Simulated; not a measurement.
# Au2Br6Rb2, a composed functional: a self-consistent calculation at fixed positions

Program: an electronic-structure code (development build), plane waves with its own PAW datasets. The cell is a known structure type with other elements put in, at an estimated volume. It was generated, and needn't be a real material.

## Input

Lengths are in Å, energies in eV and positions fractional. Keys for the starting density, mixing and convergence are left out.

```yaml
crystal:
  lattice:
    - [0.0, 7.760697, 0.0]
    - [7.760697, 0.0, 0.0]
    - [3.880349, 3.880349, -5.655041]
  atoms:
    - { symbol: Au, position: [0.0, 0.0, 0.0] }
    - { symbol: Au, position: [0.5, 0.5, 0.0] }
    - { symbol: Br, position: [0.222, 0.222, 0.0] }
    - { symbol: Br, position: [0.222, 0.778, 0.0] }
    - { symbol: Br, position: [0.778, 0.778, 0.0] }
    - { symbol: Br, position: [0.778, 0.222, 0.0] }
    - { symbol: Br, position: [0.7122, 0.7122, 0.5756] }
    - { symbol: Br, position: [0.2878, 0.2878, 0.4244] }
    - { symbol: Rb, position: [0.75, 0.25, 0.5] }
    - { symbol: Rb, position: [0.25, 0.75, 0.5] }
kpoints:
  mp_grid: { grid: [3, 3, 3], shift: [0.0, 0.0, 0.5] }
magnetization:
  spin_polarized: false
scf:
  occupations: { method: fermi_dirac }
  lower_state_search: "off"
hamiltonian:
  pseudopotentials: { kind: paw }
  xc: { exchange: r2scan, correlation: pbe }
basis:
  ecutwfc: 500
```

## Result

- Free energy: -49643.2557 eV per cell, -4964.3256 eV per atom (its zero depends on the PAW datasets)
- Energy extrapolated to zero smearing: -49643.2547 eV per cell
- Valence electrons: 98
- k-points at the start of the run: 6
- Spin: not polarised

Electrons near each atom are the smooth valence density's integral over a sphere (radii in Å: Au 1.40, Br 1.40, Rb 1.40). The spheres may overlap, only waves up to 11 Å⁻¹ are summed, and the values aren't ionic charges.

| Atom | Electrons |
|---|---|
| Au 1 | 17.95 |
| Au 2 | 17.86 |
| Br 3 | 6.15 |
| Br 4 | 6.15 |
| Br 5 | 6.15 |
| Br 6 | 6.15 |
| Br 7 | 6.19 |
| Br 8 | 6.19 |
| Rb 9 | 7.44 |
| Rb 10 | 7.44 |

Long-wave Fourier components of the smooth valence density, as the integral over the cell of the density times exp(-iG·r), in electrons:

| h k l | d, Å | Re | Im |
|---|---|---|---|
| 0 1 0 | 6.399 | 1.24 | 0.00 |
| 0 1 1 | 6.399 | 1.24 | 0.00 |
| 1 0 0 | 6.399 | 1.24 | 0.00 |
| 1 0 1 | 6.399 | 1.24 | 0.00 |
| 0 0 1 | 5.655 | 31.1 | 0.00 |
| 1 1 1 | 5.488 | 30.4 | 0.00 |
| 1 -1 0 | 5.488 | 30.4 | 0.00 |
| 1 1 0 | 3.938 | 32.0 | 0.00 |
| 1 1 2 | 3.938 | 32.0 | 0.00 |
| 1 -1 1 | 3.938 | 32.0 | 0.00 |
| 1 -1 -1 | 3.938 | 32.0 | 0.00 |
| 0 2 1 | 3.880 | 31.4 | 0.00 |
| 2 0 1 | 3.880 | 31.4 | 0.00 |
| 0 1 2 | 3.391 | 6.96 | 0.00 |

This state isn't known to be the ground state.
